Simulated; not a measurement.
# S8Cu4Al4, PBE: a self-consistent calculation at fixed positions

Program: an electronic-structure code (development build), plane waves with its own PAW datasets. The cell is a slab in vacuum. It was generated, and needn't be a real material.

## Input

Lengths are in Å, energies in eV and positions fractional. Keys for the starting density, mixing and convergence are left out.

```yaml
crystal:
  lattice:
    - [6.513234, 0.0, 0.0]
    - [0.02992, -7.524093, 0.0]
    - [0.0, 0.0, 19.10923646]
  atoms:
    - { symbol: S, position: [0.604451, 0.560791, 0.39850052] }
    - { symbol: S, position: [0.277481, 0.054958, 0.56078423] }
    - { symbol: S, position: [0.129147, 0.310384, 0.39764309] }
    - { symbol: S, position: [0.768078, 0.794527, 0.55747758] }
    - { symbol: S, position: [0.62713, 0.052955, 0.40315986] }
    - { symbol: S, position: [0.272694, 0.542948, 0.56080048] }
    - { symbol: S, position: [0.108503, 0.820692, 0.40354678] }
    - { symbol: S, position: [0.771886, 0.313941, 0.56136771] }
    - { symbol: Cu, position: [0.798766, 0.298851, 0.44852129] }
    - { symbol: Cu, position: [0.439353, 0.799843, 0.59798931] }
    - { symbol: Cu, position: [0.287867, 0.567789, 0.44708348] }
    - { symbol: Cu, position: [0.922854, 0.052856, 0.59912145] }
    - { symbol: Al, position: [0.76835, 0.801473, 0.44253248] }
    - { symbol: Al, position: [0.443019, 0.293871, 0.60140198] }
    - { symbol: Al, position: [0.28233, 0.060837, 0.43641444] }
    - { symbol: Al, position: [0.930394, 0.540944, 0.60235691] }
kpoints:
  mp_grid: { grid: [3, 3, 1], shift: [0.5, 0.5, 0.0] }
magnetization:
  spin_polarized: false
scf:
  occupations: { method: fermi_dirac }
hamiltonian:
  pseudopotentials: { kind: paw }
  xc: pbe
basis:
  ecutwfc: 420
efield:
  axis: 3
  dipole_correction: true
```

## Result

- Free energy: -35873.8722 eV per cell, -2242.1170 eV per atom (its zero depends on the PAW datasets)
- Energy extrapolated to zero smearing: -35873.7768 eV per cell
- Valence electrons: 136
- k-points at the start of the run: 5
- Spin: not polarised

Electrons near each atom are the smooth valence density's integral over a sphere (radii in Å: S 1.32, Cu 1.40, Al 1.40). The spheres may overlap, only waves up to 11 Å⁻¹ are summed, and the values aren't ionic charges.

| Atom | Electrons |
|---|---|
| S 1 | 5.32 |
| S 2 | 5.48 |
| S 3 | 5.33 |
| S 4 | 5.54 |
| S 5 | 5.42 |
| S 6 | 5.49 |
| S 7 | 5.41 |
| S 8 | 5.62 |
| Cu 9 | 18.63 |
| Cu 10 | 18.53 |
| Cu 11 | 18.72 |
| Cu 12 | 18.42 |
| Al 13 | 2.53 |
| Al 14 | 2.21 |
| Al 15 | 2.39 |
| Al 16 | 2.23 |

Long-wave Fourier components of the smooth valence density, as its integral over the cell times exp(-iG·r), in electrons:

| h k l | d, Å | Re | Im |
|---|---|---|---|
| 0 0 1 | 19.109 | -117 | 5.78 |
| 0 0 2 | 9.555 | 69.4 | -7.70 |
| 0 1 0 | 7.524 | 0.40 | 1.21 |
| 0 1 1 | 7.001 | -5.90 | 17.2 |
| 0 1 -1 | 7.001 | 10.2 | -17.2 |
| 1 0 0 | 6.513 | -0.28 | 1.40 |
| 0 0 3 | 6.370 | -12.5 | 3.64 |
| 1 0 1 | 6.165 | -1.25 | -1.88 |
| 1 0 -1 | 6.165 | 1.59 | -0.49 |
| 0 1 2 | 5.911 | 5.16 | -32.4 |
| 0 1 -2 | 5.911 | -22.3 | 26.2 |
| 1 0 2 | 5.382 | 2.35 | 1.94 |
| 1 0 -2 | 5.382 | -2.09 | -0.66 |
| 1 1 0 | 4.934 | 38.0 | -10.1 |

This state isn't known to be the ground state.
